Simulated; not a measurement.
# Ba3Cr2O7S, a composed functional: a self-consistent calculation at fixed positions

Program: an electronic-structure code (development build), plane waves with its own PAW datasets. The cell is a crystal's, with a point defect. It was generated, and needn't be a real material.

## Input

Lengths are in Å, energies in eV and positions fractional. Keys for the starting density, mixing and convergence are left out.

```yaml
crystal:
  lattice:
    - [6.031102, -0.067311, 0.05386]
    - [-3.073844, 5.038226, 0.034141]
    - [-2.968283, 1.789171, 7.541799]
  atoms:
    - { symbol: Ba, position: [0.991701, 0.986205, 0.000465] }
    - { symbol: Ba, position: [0.206691, 0.794094, 0.609941] }
    - { symbol: Ba, position: [0.790699, 0.19167, 0.386697] }
    - { symbol: Cr, position: [0.415652, 0.585611, 0.228782] }
    - { symbol: Cr, position: [0.592059, 0.405674, 0.781914] }
    - { symbol: O, position: [0.3243, 0.676858, 0.974048] }
    - { symbol: O, position: [0.670087, 0.321249, 0.009615] }
    - { symbol: O, position: [0.743915, 0.265911, 0.696101] }
    - { symbol: O, position: [0.728174, 0.780866, 0.700366] }
    - { symbol: O, position: [0.211275, 0.253944, 0.69195] }
    - { symbol: S, position: [0.26715, 0.721621, 0.310532] }
    - { symbol: O, position: [0.777379, 0.722203, 0.314781] }
    - { symbol: O, position: [0.266693, 0.205417, 0.303184] }
kpoints:
  mp_grid: { grid: [4, 4, 3], shift: [0.5, 0.5, 0.5] }
magnetization:
  spin_polarized: false
scf:
  occupations: { method: gaussian, width: 0.0706 }
  lower_state_search: "off"
hamiltonian:
  pseudopotentials: { kind: paw }
  xc: { exchange: r2scan, correlation: pbesol }
basis:
  ecutwfc: 500
```

## Result

- Free energy: -29604.0795 eV per cell, -2277.2369 eV per atom (its zero depends on the PAW datasets)
- Energy extrapolated to zero smearing: -29604.0564 eV per cell
- Valence electrons: 106
- k-points at the start of the run: 24
- Spin: not polarised

Electrons near each atom are the smooth valence density's integral over a sphere (radii in Å: Ba 1.40, Cr 1.40, O 0.95, S 1.32). The spheres may overlap, only waves up to 11 Å⁻¹ are summed, and the values aren't ionic charges.

| Atom | Electrons |
|---|---|
| Ba 1 | 7.33 |
| Ba 2 | 7.36 |
| Ba 3 | 7.37 |
| Cr 4 | 14.65 |
| Cr 5 | 14.43 |
| O 6 | 5.54 |
| O 7 | 5.64 |
| O 8 | 5.58 |
| O 9 | 5.62 |
| O 10 | 5.58 |
| S 11 | 5.97 |
| O 12 | 5.62 |
| O 13 | 5.62 |

Long-wave Fourier components of the smooth valence density, as its integral over the cell times exp(-iG·r), in electrons:

| h k l | d, Å | Re | Im |
|---|---|---|---|
| 0 0 1 | 7.546 | -0.46 | 1.02 |
| 1 -1 -1 | 5.081 | -13.5 | 1.16 |
| 1 0 0 | 5.016 | -14.9 | 1.71 |
| 0 1 0 | 4.860 | -13.9 | -0.83 |
| 1 -1 0 | 4.744 | 10.4 | -0.49 |
| 0 1 1 | 4.617 | 7.92 | 0.31 |
| 1 0 -1 | 4.611 | 7.95 | -0.24 |
| 1 0 1 | 3.847 | -17.3 | 0.83 |
| 1 -1 -2 | 3.830 | -21.2 | -1.25 |
| 0 0 2 | 3.773 | -25.4 | 2.17 |
| 0 1 -1 | 3.704 | -16.9 | -0.29 |
| 1 -1 1 | 3.425 | 17.0 | -3.57 |
| 0 1 2 | 3.398 | 19.0 | 0.71 |
| 1 0 -2 | 3.344 | 20.6 | 0.38 |

This state isn't known to be the ground state.
